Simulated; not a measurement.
# V2H, a composed functional: a self-consistent calculation at fixed positions

Program: an electronic-structure code (development build), plane waves with its own PAW datasets. The cell is strained, with displaced atoms. It was generated, and needn't be a real material.

## Input

Lengths are in Å, energies in eV and positions fractional. Keys for the starting density, mixing and convergence are left out.

```yaml
crystal:
  lattice:
    - [2.269156, 1.500069, -0.010224]
    - [2.262487, -1.490154, -0.004761]
    - [0.449252, 0.009035, -4.450127]
  atoms:
    - { symbol: V, position: [0.973731, 0.016941, 0.014582] }
    - { symbol: V, position: [0.507738, 0.458412, 0.518272] }
    - { symbol: H, position: [0.771282, 0.714933, 0.74929] }
kpoints:
  mp_grid: { grid: [5, 5, 3], shift: [0, 0, 0] }
magnetization:
  spin_polarized: false
scf:
  occupations: { method: fermi_dirac }
hamiltonian:
  pseudopotentials: { kind: paw }
  xc:
    exchange: pbe
    correlation: pbe
    exx: { coeff: 0.148, omega: 0.326 }
basis:
  ecutwfc: 420
```

## Result

The hybrid ran on the mesh above. Its free energy and density were then corrected to a 7×7×4 mesh, by adding the change that a PBE run showed between the two meshes.

- Free energy: -5839.2291 eV per cell, -1946.4097 eV per atom (its zero depends on the PAW datasets)
- Valence electrons: 27
- k-points at the start of the run: 38
- Spin: not polarised

Electrons near each atom are the smooth valence density's integral over a sphere (radii in Å: V 1.40, H 0.66). The spheres may overlap, only waves up to 11 Å⁻¹ are summed, and the values aren't ionic charges.

| Atom | Electrons |
|---|---|
| V 1 | 12.41 |
| V 2 | 12.48 |
| H 3 | 0.78 |

Long-wave Fourier components of the smooth valence density, as its integral over the cell times exp(-iG·r), in electrons:

| h k l | d, Å | Re | Im |
|---|---|---|---|
| 0 0 1 | 4.449 | 0.01 | 1.01 |
| 1 0 0 | 2.496 | -0.02 | 2.07 |
| 0 1 0 | 2.487 | 0.07 | -2.07 |
| 1 1 0 | 2.254 | 12.2 | 1.68 |
| 1 0 1 | 2.236 | 12.1 | -0.51 |
| 0 0 2 | 2.224 | 11.9 | -2.61 |
| 0 1 1 | 2.223 | 12.0 | -0.44 |
| 1 0 -1 | 2.123 | 12.3 | 1.87 |
| 0 1 -1 | 2.122 | 12.1 | 2.22 |
| 1 1 1 | 2.100 | 0.08 | -1.16 |
| 1 1 -1 | 1.931 | 0.20 | -0.54 |
| 1 0 2 | 1.713 | 0.14 | 0.85 |
| 0 1 2 | 1.704 | -0.10 | -1.74 |
| 1 1 2 | 1.672 | 9.07 | -0.57 |

This state isn't known to be the ground state.
